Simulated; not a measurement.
# Pr2B12, a composed functional: a self-consistent calculation at fixed positions

Program: an electronic-structure code (development build), plane waves with its own PAW datasets. The cell is a slab in vacuum. It was generated, and needn't be a real material.

## Input

Lengths are in Å, energies in eV and positions fractional. Keys for the starting density, mixing and convergence are left out.

```yaml
crystal:
  lattice:
    - [4.173041, 0.0, 0.0]
    - [0.062385, -4.118999, 0.0]
    - [0.0, 0.0, 20.332017]
  atoms:
    - { symbol: Pr, position: [0.00923, 0.030188, 0.179214] }
    - { symbol: Pr, position: [0.055862, 0.025875, 0.381953] }
    - { symbol: B, position: [0.547622, 0.520589, 0.018068] }
    - { symbol: B, position: [0.501044, 0.569462, 0.221174] }
    - { symbol: B, position: [0.510127, 0.49509, 0.142932] }
    - { symbol: B, position: [0.538018, 0.537565, 0.3388] }
    - { symbol: B, position: [0.528214, 0.167421, 0.076328] }
    - { symbol: B, position: [0.518645, 0.274689, 0.270869] }
    - { symbol: B, position: [0.490886, 0.824998, 0.08035] }
    - { symbol: B, position: [0.549043, 0.82683, 0.277322] }
    - { symbol: B, position: [0.204456, 0.579773, 0.071918] }
    - { symbol: B, position: [0.237129, 0.526423, 0.273007] }
    - { symbol: B, position: [0.831561, 0.506478, 0.076242] }
    - { symbol: B, position: [0.81526, 0.560645, 0.271897] }
kpoints:
  mp_grid: { grid: [4, 5, 1], shift: [0.0, 0.0, 0.0] }
magnetization:
  spin_polarized: false
scf:
  occupations: { method: fermi_dirac }
  lower_state_search: standard
hamiltonian:
  pseudopotentials: { kind: paw }
  xc: { exchange: r2scan, correlation: pbe }
basis:
  ecutwfc: 500
```

## Result

- Free energy: -15770.1191 eV per cell, -1126.4371 eV per atom (its zero depends on the PAW datasets)
- Energy extrapolated to zero smearing: -15769.7541 eV per cell
- Valence electrons: 62
- k-points at the start of the run: 11
- Spin: not polarised

Electrons near each atom are the smooth valence density's integral over a sphere (radii in Å: Pr 1.40, B 1.15). The spheres may overlap, only waves up to 11 Å⁻¹ are summed, and the values aren't ionic charges.

| Atom | Electrons |
|---|---|
| Pr 1 | 10.36 |
| Pr 2 | 10.32 |
| B 3 | 2.94 |
| B 4 | 4.28 |
| B 5 | 3.26 |
| B 6 | 3.17 |
| B 7 | 3.36 |
| B 8 | 3.84 |
| B 9 | 3.85 |
| B 10 | 3.81 |
| B 11 | 3.41 |
| B 12 | 3.82 |
| B 13 | 3.41 |
| B 14 | 3.79 |

Long-wave Fourier components of the smooth valence density, as its integral over the cell times exp(-iG·r), in electrons:

| h k l | d, Å | Re | Im |
|---|---|---|---|
| 0 0 1 | 20.332 | 8.68 | -45.2 |
| 0 0 2 | 10.166 | -12.6 | -5.13 |
| 0 0 3 | 6.777 | 3.45 | -6.84 |
| 0 0 4 | 5.083 | -6.31 | -3.53 |
| 1 0 0 | 4.173 | 1.91 | -1.24 |
| 0 1 0 | 4.119 | 2.61 | 0.78 |
| 1 0 1 | 4.087 | -6.74 | -0.42 |
| 1 0 -1 | 4.087 | -4.97 | 4.46 |
| 0 0 5 | 4.066 | 3.97 | -0.77 |
| 0 1 1 | 4.037 | -5.28 | -1.75 |
| 0 1 -1 | 4.037 | -6.17 | 4.00 |
| 1 0 2 | 3.860 | 0.63 | 3.14 |
| 1 0 -2 | 3.860 | -3.28 | -3.80 |
| 0 1 2 | 3.817 | -0.54 | 3.12 |

This state isn't known to be the ground state.
